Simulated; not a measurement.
# Yb4Mn4Si4, PBE: a self-consistent calculation at fixed positions

Program: an electronic-structure code (development build), plane waves with its own PAW datasets. The cell is strained, with displaced atoms. It was generated, and needn't be a real material.

## Input

Lengths are in Å, energies in eV and positions fractional. Keys for the starting density, mixing and convergence are left out.

```yaml
crystal:
  lattice:
    - [6.708119, -0.12858, -0.114691]
    - [-0.074746, 3.962816, -0.063452]
    - [-0.131652, -0.125295, 8.049943]
  atoms:
    - { symbol: Yb, position: [0.031986, 0.24849, 0.675198] }
    - { symbol: Yb, position: [0.463343, 0.753953, 0.177663] }
    - { symbol: Yb, position: [0.519183, 0.243283, 0.820048] }
    - { symbol: Yb, position: [0.97862, 0.764036, 0.323478] }
    - { symbol: Mn, position: [0.145727, 0.265083, 0.056436] }
    - { symbol: Mn, position: [0.365415, 0.739208, 0.55091] }
    - { symbol: Mn, position: [0.6473, 0.243703, 0.442473] }
    - { symbol: Mn, position: [0.858668, 0.763091, 0.946737] }
    - { symbol: Si, position: [0.267647, 0.241492, 0.380108] }
    - { symbol: Si, position: [0.239391, 0.756947, 0.879752] }
    - { symbol: Si, position: [0.769297, 0.233568, 0.118641] }
    - { symbol: Si, position: [0.728456, 0.739327, 0.626731] }
kpoints:
  mp_grid: { grid: [3, 5, 3], shift: [0.0, 0.5, 0.5] }
magnetization:
  spin_polarized: false
scf:
  occupations: { method: fermi_dirac }
  lower_state_search: "off"
hamiltonian:
  pseudopotentials: { kind: paw }
  xc: pbe
basis:
  ecutwfc: 420
```

## Result

- Free energy: -73320.5181 eV per cell, -6110.0432 eV per atom (its zero depends on the PAW datasets)
- Energy extrapolated to zero smearing: -73320.0355 eV per cell
- Valence electrons: 172
- k-points at the start of the run: 23
- Spin: not polarised

Electrons near each atom are the smooth valence density's integral over a sphere (radii in Å: Yb 1.40, Mn 1.40, Si 1.40). The spheres may overlap, only waves up to 11 Å⁻¹ are summed, and the values aren't ionic charges.

| Atom | Electrons |
|---|---|
| Yb 1 | 22.14 |
| Yb 2 | 22.16 |
| Yb 3 | 22.17 |
| Yb 4 | 22.16 |
| Mn 5 | 14.45 |
| Mn 6 | 14.51 |
| Mn 7 | 14.43 |
| Mn 8 | 14.44 |
| Si 9 | 3.56 |
| Si 10 | 3.52 |
| Si 11 | 3.49 |
| Si 12 | 3.51 |

Long-wave Fourier components of the smooth valence density, as its integral over the cell times exp(-iG·r), in electrons:

| h k l | d, Å | Re | Im |
|---|---|---|---|
| 0 0 1 | 8.043 | -0.66 | -0.64 |
| 1 0 0 | 6.702 | -0.43 | -3.38 |
| 1 0 -1 | 5.238 | -3.54 | 0.03 |
| 1 0 1 | 5.064 | -4.68 | -1.83 |
| 0 0 2 | 4.022 | -8.53 | -0.11 |
| 0 1 0 | 3.959 | 2.91 | -0.05 |
| 0 1 -1 | 3.599 | -44.6 | 1.33 |
| 0 1 1 | 3.507 | 44.5 | -0.52 |
| 1 0 -2 | 3.502 | 26.3 | 1.84 |
| 1 -1 0 | 3.468 | 0.66 | 2.70 |
| 1 0 2 | 3.397 | -24.8 | 1.63 |
| 1 1 0 | 3.352 | 0.82 | 2.43 |
| 2 0 0 | 3.351 | 50.2 | 1.99 |
| 1 -1 1 | 3.197 | 21.7 | 1.86 |

This state isn't known to be the ground state.
